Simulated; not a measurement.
# SiSb4Se8, a composed functional: a self-consistent calculation at fixed positions

Program: an electronic-structure code (development build), plane waves with its own PAW datasets. The cell is a known structure type with other elements put in, at an estimated volume. It was generated, and needn't be a real material.

## Input

Lengths are in Å, energies in eV and positions fractional. Keys for the starting density, mixing and convergence are left out.

```yaml
crystal:
  lattice:
    - [0.0, 5.330791, 5.330791]
    - [5.330791, 0.0, 5.330791]
    - [5.330791, 5.330791, 0.0]
  atoms:
    - { symbol: Si, position: [0.0, 0.0, 0.0] }
    - { symbol: Sb, position: [0.6034, 0.6034, 0.6034] }
    - { symbol: Sb, position: [0.1898, 0.6034, 0.6034] }
    - { symbol: Sb, position: [0.6034, 0.6034, 0.1898] }
    - { symbol: Sb, position: [0.6034, 0.1898, 0.6034] }
    - { symbol: Se, position: [0.3678, 0.3678, 0.3678] }
    - { symbol: Se, position: [0.8966, 0.3678, 0.3678] }
    - { symbol: Se, position: [0.3678, 0.3678, 0.8966] }
    - { symbol: Se, position: [0.3678, 0.8966, 0.3678] }
    - { symbol: Se, position: [0.8637, 0.8637, 0.8637] }
    - { symbol: Se, position: [0.4089, 0.8637, 0.8637] }
    - { symbol: Se, position: [0.8637, 0.8637, 0.4089] }
    - { symbol: Se, position: [0.8637, 0.4089, 0.8637] }
kpoints:
  mp_grid: { grid: [3, 3, 3], shift: [0.0, 0.0, 0.0] }
magnetization:
  spin_polarized: false
scf:
  occupations: { method: fermi_dirac }
  lower_state_search: "off"
hamiltonian:
  pseudopotentials: { kind: paw }
  xc:
    exchange: { pbe: { weight: 1.0, kappa: 0.779, mu: 0.2561 } }
    correlation: pbe
basis:
  ecutwfc: 420
```

## Result

- Free energy: -70593.5455 eV per cell, -5430.2727 eV per atom (its zero depends on the PAW datasets)
- Energy extrapolated to zero smearing: -70593.4639 eV per cell
- Valence electrons: 192
- k-points at the start of the run: 4
- Spin: not polarised

Electrons near each atom are the smooth valence density's integral over a sphere (radii in Å: Si 1.40, Sb 1.40, Se 1.40). The spheres may overlap, only waves up to 11 Å⁻¹ are summed, and the values aren't ionic charges.

| Atom | Electrons |
|---|---|
| Si 1 | 3.06 |
| Sb 2 | 13.29 |
| Sb 3 | 13.29 |
| Sb 4 | 13.29 |
| Sb 5 | 13.29 |
| Se 6 | 15.19 |
| Se 7 | 15.19 |
| Se 8 | 15.19 |
| Se 9 | 15.19 |
| Se 10 | 15.05 |
| Se 11 | 15.05 |
| Se 12 | 15.05 |
| Se 13 | 15.05 |

Long-wave Fourier components of the smooth valence density, as its integral over the cell times exp(-iG·r), in electrons:

| h k l | d, Å | Re | Im |
|---|---|---|---|
| 0 0 1 | 6.155 | -24.4 | 13.0 |
| 0 1 0 | 6.155 | -24.4 | 13.0 |
| 1 0 0 | 6.155 | -24.4 | 13.0 |
| 1 1 1 | 6.155 | -24.4 | -13.0 |
| 0 1 1 | 5.331 | 2.78 | 0.00 |
| 1 0 1 | 5.331 | 2.78 | 0.00 |
| 1 1 0 | 5.331 | 2.78 | 0.00 |
| 0 1 -1 | 3.769 | 5.87 | 0.00 |
| 1 0 -1 | 3.769 | 5.87 | 0.00 |
| 1 1 2 | 3.769 | 5.87 | 0.00 |
| 1 2 1 | 3.769 | 5.87 | 0.00 |
| 1 -1 0 | 3.769 | 5.87 | 0.00 |
| 2 1 1 | 3.769 | 5.87 | 0.00 |
| 0 1 2 | 3.215 | 9.92 | 11.7 |

This state isn't known to be the ground state.
